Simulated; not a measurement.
# B2Ba2Si2, a composed functional: a self-consistent calculation at fixed positions

Program: an electronic-structure code (development build), plane waves with its own PAW datasets. The cell is disordered. It was generated, and needn't be a real material.

## Input

Lengths are in Å, energies in eV and positions fractional. Keys for the starting density, mixing and convergence are left out.

```yaml
crystal:
  lattice:
    - [4.793511, -0.928958, -0.331774]
    - [-0.152043, 5.317265, -0.618363]
    - [0.36278, 0.761655, 5.599044]
  atoms:
    - { symbol: B, position: [0.906462, 0.412261, 0.898159] }
    - { symbol: B, position: [0.62098, 0.347707, 0.618103] }
    - { symbol: Ba, position: [0.323723, 0.887154, 0.894796] }
    - { symbol: Ba, position: [0.098931, 0.27473, 0.35948] }
    - { symbol: Si, position: [0.783646, 0.678438, 0.166102] }
    - { symbol: Si, position: [0.786303, 0.77459, 0.584898] }
kpoints:
  mp_grid: { grid: [4, 4, 3], shift: [0.5, 0.0, 0.0] }
magnetization:
  spin_polarized: false
scf:
  occupations: { method: fermi_dirac }
  lower_state_search: "off"
hamiltonian:
  pseudopotentials: { kind: paw }
  xc:
    exchange: { pbe: { weight: 1.0, kappa: 1.091, mu: 0.2407 } }
    correlation: pbe
basis:
  ecutwfc: 420
```

## Result

- Free energy: -13545.6043 eV per cell, -2257.6007 eV per atom (its zero depends on the PAW datasets)
- Energy extrapolated to zero smearing: -13545.5493 eV per cell
- Valence electrons: 34
- k-points at the start of the run: 24
- Spin: not polarised

Electrons near each atom are the smooth valence density's integral over a sphere (radii in Å: B 1.15, Ba 1.40, Si 1.40). The spheres may overlap, only waves up to 11 Å⁻¹ are summed, and the values aren't ionic charges.

| Atom | Electrons |
|---|---|
| B 1 | 2.39 |
| B 2 | 2.40 |
| Ba 3 | 7.47 |
| Ba 4 | 7.47 |
| Si 5 | 3.24 |
| Si 6 | 3.23 |

Long-wave Fourier components of the smooth valence density, as its integral over the cell times exp(-iG·r), in electrons:

| h k l | d, Å | Re | Im |
|---|---|---|---|
| 0 0 1 | 5.659 | 0.22 | 1.00 |
| 0 1 0 | 5.237 | -0.04 | -0.38 |
| 1 0 0 | 4.785 | 3.60 | -1.59 |
| 1 -1 0 | 3.967 | -1.13 | -0.60 |
| 0 1 1 | 3.866 | -1.35 | 7.58 |
| 0 1 -1 | 3.822 | 5.83 | 3.16 |
| 1 0 -1 | 3.703 | -1.77 | 2.15 |
| 1 0 1 | 3.607 | -2.24 | -6.48 |
| 1 -1 -1 | 3.297 | -9.93 | 2.32 |
| 1 1 0 | 3.215 | -3.36 | -7.16 |
| 1 -1 1 | 3.202 | -1.58 | -7.25 |
| 0 0 2 | 2.830 | 0.73 | 4.41 |
| 1 1 -1 | 2.809 | 0.69 | -5.21 |
| 1 1 1 | 2.783 | 1.14 | 0.48 |

This state isn't known to be the ground state.
